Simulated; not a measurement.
# Y2Cl2, r2SCAN: a self-consistent calculation at fixed positions

Program: an electronic-structure code (development build), plane waves with its own PAW datasets. The cell is a known structure type with other elements put in, at an estimated volume. It was generated, and needn't be a real material.

## Input

Lengths are in Å, energies in eV and positions fractional. Keys for the starting density, mixing and convergence are left out.

```yaml
crystal:
  lattice:
    - [4.041413, 0.0, 0.0]
    - [-2.020706, 3.49997, 0.0]
    - [-2.020706, 1.166657, 9.061479]
  atoms:
    - { symbol: "Y", position: [0.22101, 0.77899, 0.66303] }
    - { symbol: "Y", position: [0.77899, 0.22101, 0.33697] }
    - { symbol: Cl, position: [0.3843, 0.6157, 0.1529] }
    - { symbol: Cl, position: [0.6157, 0.3843, 0.8471] }
kpoints:
  mp_grid: { grid: [5, 5, 2], shift: [0.0, 0.0, 0.5] }
magnetization:
  spin_polarized: false
scf:
  occupations: { method: fermi_dirac }
  lower_state_search: "off"
hamiltonian:
  pseudopotentials: { kind: paw }
  xc: r2scan
basis:
  ecutwfc: 500
```

## Result

- Free energy: -9893.0852 eV per cell, -2473.2713 eV per atom (its zero depends on the PAW datasets)
- Energy extrapolated to zero smearing: -9892.9961 eV per cell
- Valence electrons: 36
- k-points at the start of the run: 15
- Spin: not polarised

Electrons near each atom are the smooth valence density's integral over a sphere (radii in Å: Y 1.40, Cl 1.28). The spheres may overlap, only waves up to 11 Å⁻¹ are summed, and the values aren't ionic charges.

| Atom | Electrons |
|---|---|
| Y 1 | 8.66 |
| Y 2 | 8.66 |
| Cl 3 | 6.23 |
| Cl 4 | 6.23 |

Long-wave Fourier components of the smooth valence density, as its integral over the cell times exp(-iG·r), in electrons:

| h k l | d, Å | Re | Im |
|---|---|---|---|
| 0 0 1 | 9.062 | -2.90 | 0.00 |
| 0 0 2 | 4.531 | -10.0 | 0.00 |
| 1 0 0 | 3.471 | -4.06 | 0.00 |
| 0 1 0 | 3.471 | -4.06 | 0.00 |
| 1 -1 -1 | 3.471 | -4.06 | 0.00 |
| 0 1 1 | 3.389 | -9.94 | 0.00 |
| 1 0 -1 | 3.389 | -9.94 | 0.00 |
| 1 -1 0 | 3.389 | -9.94 | 0.00 |
| 1 0 1 | 3.112 | 0.75 | 0.00 |
| 1 -1 -2 | 3.112 | 0.75 | 0.00 |
| 0 1 -1 | 3.112 | 0.75 | 0.00 |
| 0 0 3 | 3.021 | 3.46 | 0.00 |
| 0 1 2 | 2.943 | 14.0 | 0.00 |
| 1 0 -2 | 2.943 | 14.0 | 0.00 |

This state isn't known to be the ground state.
